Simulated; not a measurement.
# C5Cl8, r2SCAN: a self-consistent calculation at fixed positions

Program: an electronic-structure code (development build), plane waves with its own PAW datasets. The cell is a crystal's, with a point defect. It was generated, and needn't be a real material.

## Input

Lengths are in Å, energies in eV and positions fractional. Keys for the starting density, mixing and convergence are left out.

```yaml
crystal:
  lattice:
    - [-4.028628, 4.004601, 3.977106]
    - [3.920836, -4.011528, 3.876241]
    - [4.076428, 4.059327, -3.984033]
  atoms:
    - { symbol: C, position: [0.248305, 0.626859, 0.367772] }
    - { symbol: C, position: [0.394413, 0.267561, 0.623728] }
    - { symbol: C, position: [0.761675, 0.867974, 0.115223] }
    - { symbol: C, position: [0.118057, 0.751392, 0.894757] }
    - { symbol: C, position: [0.631435, 0.382085, 0.256327] }
    - { symbol: Cl, position: [0.166299, 0.181355, 0.169729] }
    - { symbol: Cl, position: [0.861466, 0.510232, 0.014735] }
    - { symbol: Cl, position: [0.50679, 0.0417, 0.358389] }
    - { symbol: Cl, position: [0.99957, 0.82382, 0.500272] }
    - { symbol: Cl, position: [0.335988, 0.501931, 0.015089] }
    - { symbol: Cl, position: [0.665986, 0.6496, 0.667072] }
    - { symbol: Cl, position: [0.005264, 0.322479, 0.51355] }
    - { symbol: Cl, position: [0.497899, 0.991978, 0.840759] }
kpoints:
  mp_grid: { grid: [3, 3, 3], shift: [0.5, 0.0, 0.0] }
magnetization:
  spin_polarized: false
scf:
  occupations: { method: fermi_dirac }
  lower_state_search: "off"
hamiltonian:
  pseudopotentials: { kind: paw }
  xc: r2scan
basis:
  ecutwfc: 500
```

## Result

- Free energy: -9895.5733 eV per cell, -761.1979 eV per atom (its zero depends on the PAW datasets)
- Energy extrapolated to zero smearing: -9895.4169 eV per cell
- Valence electrons: 76
- k-points at the start of the run: 14
- Spin: not polarised

Electrons near each atom are the smooth valence density's integral over a sphere (radii in Å: C 1.06, Cl 1.28). The spheres may overlap, only waves up to 11 Å⁻¹ are summed, and the values aren't ionic charges.

| Atom | Electrons |
|---|---|
| C 1 | 2.76 |
| C 2 | 2.77 |
| C 3 | 2.75 |
| C 4 | 2.76 |
| C 5 | 2.78 |
| Cl 6 | 6.00 |
| Cl 7 | 6.00 |
| Cl 8 | 6.00 |
| Cl 9 | 6.01 |
| Cl 10 | 6.00 |
| Cl 11 | 5.99 |
| Cl 12 | 5.99 |
| Cl 13 | 6.00 |

Long-wave Fourier components of the smooth valence density, as its integral over the cell times exp(-iG·r), in electrons:

| h k l | d, Å | Re | Im |
|---|---|---|---|
| 0 0 1 | 5.711 | -0.29 | -3.71 |
| 1 0 -1 | 5.679 | 0.05 | 2.02 |
| 1 -1 0 | 5.644 | 0.06 | -4.25 |
| 0 1 -1 | 5.629 | 2.60 | 3.06 |
| 1 0 0 | 5.621 | -1.28 | -2.35 |
| 0 1 0 | 5.527 | -3.79 | 1.10 |
| 1 -1 1 | 4.032 | 1.63 | 0.90 |
| 1 -1 -1 | 3.997 | -2.00 | 1.67 |
| 1 1 -1 | 3.926 | -2.77 | 2.32 |
| 1 0 -2 | 3.303 | 8.26 | 3.06 |
| 0 1 -2 | 3.302 | -3.54 | -3.84 |
| 2 -1 -1 | 3.275 | 4.14 | -2.92 |
| 2 -1 0 | 3.273 | 8.79 | -1.04 |
| 1 0 1 | 3.268 | -4.67 | -2.97 |

This state isn't known to be the ground state.
